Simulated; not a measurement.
# Co3O6H3, PBEsol: a self-consistent calculation at fixed positions

Program: an electronic-structure code (development build), plane waves with its own PAW datasets. The cell is a slab in vacuum. It was generated, and needn't be a real material.

## Input

Lengths are in Å, energies in eV and positions fractional. Keys for the starting density, mixing and convergence are left out.

```yaml
crystal:
  lattice:
    - [2.880101, 0.0, 0.0]
    - [-1.348442, -4.42992, 0.0]
    - [0.0, 0.0, 23.4876042]
  atoms:
    - { symbol: Co, position: [0.875224, 0.014036, 0.36189302] }
    - { symbol: Co, position: [0.48627, 0.181477, 0.47455458] }
    - { symbol: Co, position: [0.982667, 0.289883, 0.5777259] }
    - { symbol: O, position: [0.297127, 0.843516, 0.40805546] }
    - { symbol: O, position: [0.863116, 0.001216, 0.51110295] }
    - { symbol: O, position: [0.427474, 0.141963, 0.61859844] }
    - { symbol: O, position: [0.073275, 0.299942, 0.42623137] }
    - { symbol: O, position: [0.570571, 0.440822, 0.53111991] }
    - { symbol: O, position: [0.137992, 0.577979, 0.63810698] }
    - { symbol: H, position: [0.20501, 0.596788, 0.4157302] }
    - { symbol: H, position: [0.735957, 0.735636, 0.51982597] }
    - { symbol: H, position: [0.275739, 0.852262, 0.62819547] }
kpoints:
  mp_grid: { grid: [6, 4, 1], shift: [0.5, 0.5, 0.0] }
magnetization:
  spin_polarized: false
scf:
  occupations: { method: fermi_dirac }
  lower_state_search: "off"
hamiltonian:
  pseudopotentials: { kind: paw }
  xc: pbesol
efield:
  axis: 3
  dipole_correction: true
  amplitude: -0.22
basis:
  ecutwfc: 420
```

## Result

- Free energy: -18682.1705 eV per cell, -1556.8475 eV per atom (its zero depends on the PAW datasets)
- Energy extrapolated to zero smearing: -18681.9901 eV per cell
- Valence electrons: 90
- k-points at the start of the run: 12
- Spin: not polarised

Electrons near each atom are the smooth valence density's integral over a sphere (radii in Å: Co 1.39, O 0.95, H 0.66). The spheres may overlap, only waves up to 11 Å⁻¹ are summed, and the values aren't ionic charges.

| Atom | Electrons |
|---|---|
| Co 1 | 16.61 |
| Co 2 | 18.26 |
| Co 3 | 17.86 |
| O 4 | 5.71 |
| O 5 | 5.79 |
| O 6 | 5.61 |
| O 7 | 5.69 |
| O 8 | 5.77 |
| O 9 | 5.44 |
| H 10 | 0.85 |
| H 11 | 0.73 |
| H 12 | 0.71 |

Long-wave Fourier components of the smooth valence density, as the integral over the cell of the density times exp(-iG·r), in electrons:

| h k l | d, Å | Re | Im |
|---|---|---|---|
| 0 0 1 | 23.488 | -75.4 | -2.98 |
| 0 0 2 | 11.744 | 40.3 | 2.83 |
| 0 0 3 | 7.829 | -4.26 | 0.70 |
| 0 0 4 | 5.872 | -15.3 | -4.64 |
| 0 0 5 | 4.697 | 14.1 | 5.24 |
| 0 1 0 | 4.430 | 16.9 | -30.9 |
| 0 1 1 | 4.353 | -8.05 | 12.9 |
| 0 1 -1 | 4.353 | -17.2 | 44.4 |
| 0 1 2 | 4.145 | -5.12 | -0.92 |
| 0 1 -2 | 4.145 | 10.9 | -44.1 |
| 0 0 6 | 3.915 | -0.87 | -1.01 |
| 0 1 3 | 3.856 | 14.2 | -0.97 |
| 0 1 -3 | 3.856 | -3.67 | 28.9 |
| 0 1 4 | 3.536 | -12.3 | -2.92 |

This state isn't known to be the ground state. Spin polarisation was switched off, and a magnetic state may lie much lower.
